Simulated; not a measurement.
# LiBa2OsO6, r2SCAN: a self-consistent calculation at fixed positions

Program: an electronic-structure code (development build), plane waves with its own PAW datasets. The cell matches entry 1535156 of the Crystallography Open Database, at 0.979 times its volume per atom.

## Input

Lengths are in Å, energies in eV and positions fractional. Keys for the starting density, mixing and convergence are left out.

```yaml
crystal:
  lattice:
    - [0.0, 4.023953, 4.023953]
    - [4.023953, 0.0, 4.023953]
    - [4.023953, 4.023953, 0.0]
  atoms:
    - { symbol: Li, position: [0.5, 0.5, 0.5] }
    - { symbol: Ba, position: [0.25, 0.25, 0.25] }
    - { symbol: Ba, position: [0.75, 0.75, 0.75] }
    - { symbol: Os, position: [0.0, 0.0, 0.0] }
    - { symbol: O, position: [0.767, 0.233, 0.233] }
    - { symbol: O, position: [0.233, 0.767, 0.233] }
    - { symbol: O, position: [0.233, 0.767, 0.767] }
    - { symbol: O, position: [0.767, 0.233, 0.767] }
    - { symbol: O, position: [0.233, 0.233, 0.767] }
    - { symbol: O, position: [0.767, 0.767, 0.233] }
kpoints:
  mp_grid: { grid: [4, 4, 4], shift: [0.0, 0.0, 0.0] }
magnetization:
  spin_polarized: false
scf:
  occupations: { method: fermi_dirac }
  lower_state_search: "off"
hamiltonian:
  pseudopotentials: { kind: paw }
  xc: r2scan
basis:
  ecutwfc: 500
```

## Result

- Free energy: -26950.1498 eV per cell, -2695.0150 eV per atom (its zero depends on the PAW datasets)
- Energy extrapolated to zero smearing: -26950.0755 eV per cell
- Valence electrons: 75
- k-points at the start of the run: 8
- Spin: not polarised

Electrons near each atom are the smooth valence density's integral over a sphere (radii in Å: Li 1.40, Ba 1.40, Os 1.40, O 0.95). The spheres may overlap, only waves up to 11 Å⁻¹ are summed, and the values aren't ionic charges.

| Atom | Electrons |
|---|---|
| Li 1 | 3.10 |
| Ba 2 | 7.39 |
| Ba 3 | 7.39 |
| Os 4 | 16.28 |
| O 5 | 5.75 |
| O 6 | 5.75 |
| O 7 | 5.75 |
| O 8 | 5.75 |
| O 9 | 5.75 |
| O 10 | 5.75 |

Long-wave Fourier components of the smooth valence density, as its integral over the cell times exp(-iG·r), in electrons:

| h k l | d, Å | Re | Im |
|---|---|---|---|
| 0 0 1 | 4.646 | 13.1 | 0.00 |
| 0 1 0 | 4.646 | 13.1 | 0.00 |
| 1 0 0 | 4.646 | 13.1 | 0.00 |
| 1 1 1 | 4.646 | 13.1 | 0.00 |
| 0 1 1 | 4.024 | 13.3 | 0.00 |
| 1 0 1 | 4.024 | 13.3 | 0.00 |
| 1 1 0 | 4.024 | 13.3 | 0.00 |
| 0 1 -1 | 2.845 | 7.95 | 0.00 |
| 1 0 -1 | 2.845 | 7.95 | 0.00 |
| 1 1 2 | 2.845 | 7.95 | 0.00 |
| 1 2 1 | 2.845 | 7.95 | 0.00 |
| 1 -1 0 | 2.845 | 7.95 | 0.00 |
| 2 1 1 | 2.845 | 7.95 | 0.00 |
| 1 1 -1 | 2.426 | 4.42 | 0.00 |

This state isn't known to be the ground state.
